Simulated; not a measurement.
# TlCs2F6Bi, PBE: a self-consistent calculation at fixed positions

Program: an electronic-structure code (development build), plane waves with its own PAW datasets. The cell matches entry 1525834 of the Crystallography Open Database, at 1.026 times its volume per atom.

## Input

Lengths are in Å, energies in eV and positions fractional. Keys for the starting density, mixing and convergence are left out.

```yaml
crystal:
  lattice:
    - [0.0, 4.905048, 4.905048]
    - [4.905048, 0.0, 4.905048]
    - [4.905048, 4.905048, 0.0]
  atoms:
    - { symbol: Tl, position: [0.5, 0.5, 0.5] }
    - { symbol: Cs, position: [0.25, 0.25, 0.25] }
    - { symbol: Cs, position: [0.75, 0.75, 0.75] }
    - { symbol: F, position: [0.77, 0.23, 0.23] }
    - { symbol: F, position: [0.23, 0.77, 0.23] }
    - { symbol: F, position: [0.23, 0.77, 0.77] }
    - { symbol: F, position: [0.77, 0.23, 0.77] }
    - { symbol: F, position: [0.23, 0.23, 0.77] }
    - { symbol: F, position: [0.77, 0.77, 0.23] }
    - { symbol: Bi, position: [0.0, 0.0, 0.0] }
kpoints:
  mp_grid: { grid: [3, 3, 3], shift: [0.0, 0.0, 0.0] }
magnetization:
  spin_polarized: false
scf:
  occupations: { method: fermi_dirac }
  lower_state_search: "off"
hamiltonian:
  pseudopotentials: { kind: paw }
  xc: pbe
basis:
  ecutwfc: 420
```

## Result

- Free energy: -40040.1705 eV per cell, -4004.0171 eV per atom (its zero depends on the PAW datasets)
- Energy extrapolated to zero smearing: -40040.1705 eV per cell
- Valence electrons: 88
- k-points at the start of the run: 4
- Spin: not polarised

Electrons near each atom are the smooth valence density's integral over a sphere (radii in Å: Tl 1.40, Cs 1.40, F 0.96, Bi 1.40). The spheres may overlap, only waves up to 11 Å⁻¹ are summed, and the values aren't ionic charges.

| Atom | Electrons |
|---|---|
| Tl 1 | 11.16 |
| Cs 2 | 6.67 |
| Cs 3 | 6.67 |
| F 4 | 6.67 |
| F 5 | 6.67 |
| F 6 | 6.67 |
| F 7 | 6.67 |
| F 8 | 6.67 |
| F 9 | 6.67 |
| Bi 10 | 12.65 |

Long-wave Fourier components of the smooth valence density, as its integral over the cell times exp(-iG·r), in electrons:

| h k l | d, Å | Re | Im |
|---|---|---|---|
| 0 0 1 | 5.664 | 6.35 | 0.00 |
| 0 1 0 | 5.664 | 6.35 | 0.00 |
| 1 0 0 | 5.664 | 6.35 | 0.00 |
| 1 1 1 | 5.664 | 6.35 | 0.00 |
| 0 1 1 | 4.905 | 23.2 | 0.00 |
| 1 0 1 | 4.905 | 23.2 | 0.00 |
| 1 1 0 | 4.905 | 23.2 | 0.00 |
| 0 1 -1 | 3.468 | 13.5 | 0.00 |
| 1 0 -1 | 3.468 | 13.5 | 0.00 |
| 1 1 2 | 3.468 | 13.5 | 0.00 |
| 1 -1 0 | 3.468 | 13.5 | 0.00 |
| 1 2 1 | 3.468 | 13.5 | 0.00 |
| 2 1 1 | 3.468 | 13.5 | 0.00 |
| 0 1 2 | 2.958 | -0.41 | 0.00 |

This state isn't known to be the ground state.
